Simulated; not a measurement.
# Lu4Si4Mn4, r2SCAN: a self-consistent calculation at fixed positions

Program: an electronic-structure code (development build), plane waves with its own PAW datasets. The cell is strained, with displaced atoms. It was generated, and needn't be a real material.

## Input

Lengths are in Å, energies in eV and positions fractional. Keys for the starting density, mixing and convergence are left out.

```yaml
crystal:
  lattice:
    - [6.91736, -0.008463, 0.28644]
    - [-0.004916, 3.934505, 0.022469]
    - [0.329238, 0.044456, 7.690326]
  atoms:
    - { symbol: Lu, position: [0.030269, 0.30536, 0.708905] }
    - { symbol: Lu, position: [0.485462, 0.681908, 0.157312] }
    - { symbol: Lu, position: [0.514393, 0.211455, 0.798077] }
    - { symbol: Lu, position: [0.96932, 0.735973, 0.322196] }
    - { symbol: Si, position: [0.249137, 0.241839, 0.379544] }
    - { symbol: Si, position: [0.189602, 0.721381, 0.903186] }
    - { symbol: Si, position: [0.783821, 0.214999, 0.147179] }
    - { symbol: Si, position: [0.720786, 0.757895, 0.657244] }
    - { symbol: Mn, position: [0.158454, 0.254825, 0.040552] }
    - { symbol: Mn, position: [0.36756, 0.705454, 0.579312] }
    - { symbol: Mn, position: [0.618225, 0.254009, 0.44694] }
    - { symbol: Mn, position: [0.900082, 0.763801, 0.942844] }
kpoints:
  mp_grid: { grid: [3, 5, 3], shift: [0.0, 0.0, 0.0] }
magnetization:
  spin_polarized: false
scf:
  occupations: { method: cold, width: 0.0311 }
  lower_state_search: "off"
hamiltonian:
  pseudopotentials: { kind: paw }
  xc: r2scan
basis:
  ecutwfc: 500
```

## Result

- Free energy: -77146.9787 eV per cell, -6428.9149 eV per atom (its zero depends on the PAW datasets)
- Energy extrapolated to zero smearing: -77146.9787 eV per cell
- Valence electrons: 176
- k-points at the start of the run: 23
- Spin: not polarised

Electrons near each atom are the smooth valence density's integral over a sphere (radii in Å: Lu 1.40, Si 1.40, Mn 1.40). The spheres may overlap, only waves up to 11 Å⁻¹ are summed, and the values aren't ionic charges.

| Atom | Electrons |
|---|---|
| Lu 1 | 23.11 |
| Lu 2 | 22.90 |
| Lu 3 | 23.12 |
| Lu 4 | 22.95 |
| Si 5 | 3.41 |
| Si 6 | 4.44 |
| Si 7 | 3.54 |
| Si 8 | 3.59 |
| Mn 9 | 14.91 |
| Mn 10 | 14.48 |
| Mn 11 | 14.47 |
| Mn 12 | 14.96 |

Long-wave Fourier components of the smooth valence density, as the integral over the cell of the density times exp(-iG·r), in electrons:

| h k l | d, Å | Re | Im |
|---|---|---|---|
| 0 0 1 | 7.670 | 5.24 | 7.67 |
| 1 0 0 | 6.899 | -0.09 | -4.27 |
| 1 0 1 | 5.358 | 8.17 | -5.21 |
| 1 0 -1 | 4.927 | -3.36 | -4.05 |
| 0 1 0 | 3.934 | -14.6 | -0.69 |
| 0 0 2 | 3.835 | -18.1 | -1.56 |
| 0 1 1 | 3.517 | 47.7 | 6.32 |
| 0 1 -1 | 3.484 | -41.8 | -2.96 |
| 1 0 2 | 3.478 | -24.6 | 13.3 |
| 2 0 0 | 3.449 | 64.1 | -0.53 |
| 1 -1 0 | 3.422 | 2.55 | -0.50 |
| 1 1 0 | 3.413 | -6.02 | 11.7 |
| 2 0 1 | 3.250 | 7.28 | 5.47 |
| 1 0 -2 | 3.238 | 19.2 | -19.3 |

This state isn't known to be the ground state. Spin polarisation was switched off, and a magnetic state may lie much lower.
